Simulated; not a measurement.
# Fe4F12, a composed functional: a self-consistent calculation at fixed positions

Program: an electronic-structure code (development build), plane waves with its own PAW datasets. The cell is a slab in vacuum. It was generated, and needn't be a real material.

## Input

Lengths are in Å, energies in eV and positions fractional. Keys for the starting density, mixing and convergence are left out.

```yaml
crystal:
  lattice:
    - [4.852938, 0.0, 0.0]
    - [-2.387877, 3.984131, 0.0]
    - [0.0, 0.0, 20.264523]
  atoms:
    - { symbol: Fe, position: [0.925444, 0.14503, 0.082133] }
    - { symbol: Fe, position: [0.6856, 0.537191, 0.290389] }
    - { symbol: Fe, position: [0.256388, 0.800999, 0.192406] }
    - { symbol: Fe, position: [0.019788, 0.204691, 0.407859] }
    - { symbol: F, position: [0.588797, 0.827118, 0.136704] }
    - { symbol: F, position: [0.368996, 0.211084, 0.353372] }
    - { symbol: F, position: [0.240249, 0.127498, 0.133457] }
    - { symbol: F, position: [0.042554, 0.521187, 0.350942] }
    - { symbol: F, position: [0.935758, 0.480682, 0.141568] }
    - { symbol: F, position: [0.698578, 0.89426, 0.352279] }
    - { symbol: F, position: [0.198103, 0.396196, 0.019175] }
    - { symbol: F, position: [0.958369, 0.853083, 0.246041] }
    - { symbol: F, position: [0.579137, 0.154829, 0.036099] }
    - { symbol: F, position: [0.327986, 0.553772, 0.260296] }
    - { symbol: F, position: [0.8519, 0.770484, 0.031323] }
    - { symbol: F, position: [0.588528, 0.186267, 0.238199] }
kpoints:
  mp_grid: { grid: [4, 5, 1], shift: [0.0, 0.0, 0.0] }
magnetization:
  spin_polarized: false
scf:
  occupations: { method: fermi_dirac }
  lower_state_search: "off"
hamiltonian:
  pseudopotentials: { kind: paw }
  xc: { exchange: r2scan, correlation: pbesol }
basis:
  ecutwfc: 500
```

## Result

- Free energy: -27685.3512 eV per cell, -1730.3344 eV per atom (its zero depends on the PAW datasets)
- Energy extrapolated to zero smearing: -27685.0420 eV per cell
- Valence electrons: 148
- k-points at the start of the run: 11
- Spin: not polarised

Electrons near each atom are the smooth valence density's integral over a sphere (radii in Å: Fe 1.40, F 0.96). The spheres may overlap, only waves up to 11 Å⁻¹ are summed, and the values aren't ionic charges.

| Atom | Electrons |
|---|---|
| Fe 1 | 16.60 |
| Fe 2 | 17.05 |
| Fe 3 | 16.41 |
| Fe 4 | 15.68 |
| F 5 | 6.75 |
| F 6 | 6.72 |
| F 7 | 6.73 |
| F 8 | 6.74 |
| F 9 | 6.75 |
| F 10 | 6.74 |
| F 11 | 6.61 |
| F 12 | 6.86 |
| F 13 | 6.57 |
| F 14 | 6.76 |
| F 15 | 6.58 |
| F 16 | 6.80 |

Long-wave Fourier components of the smooth valence density, as its integral over the cell times exp(-iG·r), in electrons:

| h k l | d, Å | Re | Im |
|---|---|---|---|
| 0 0 1 | 20.265 | 24.2 | -104 |
| 0 0 2 | 10.132 | -21.2 | -9.93 |
| 0 0 3 | 6.755 | 18.5 | -19.6 |
| 0 0 4 | 5.066 | -8.74 | -16.5 |
| 1 0 0 | 4.163 | 17.2 | 3.83 |
| 1 -1 0 | 4.127 | 4.03 | 11.2 |
| 1 0 1 | 4.077 | 2.29 | -4.16 |
| 1 0 -1 | 4.077 | -0.21 | 6.52 |
| 0 0 5 | 4.053 | 8.31 | -6.86 |
| 1 -1 1 | 4.044 | -7.62 | 1.61 |
| 1 -1 -1 | 4.044 | -5.99 | 0.33 |
| 0 1 0 | 3.984 | 3.93 | -9.75 |
| 0 1 1 | 3.909 | 11.3 | 4.12 |
| 0 1 -1 | 3.909 | 6.32 | 2.05 |

This state isn't known to be the ground state.
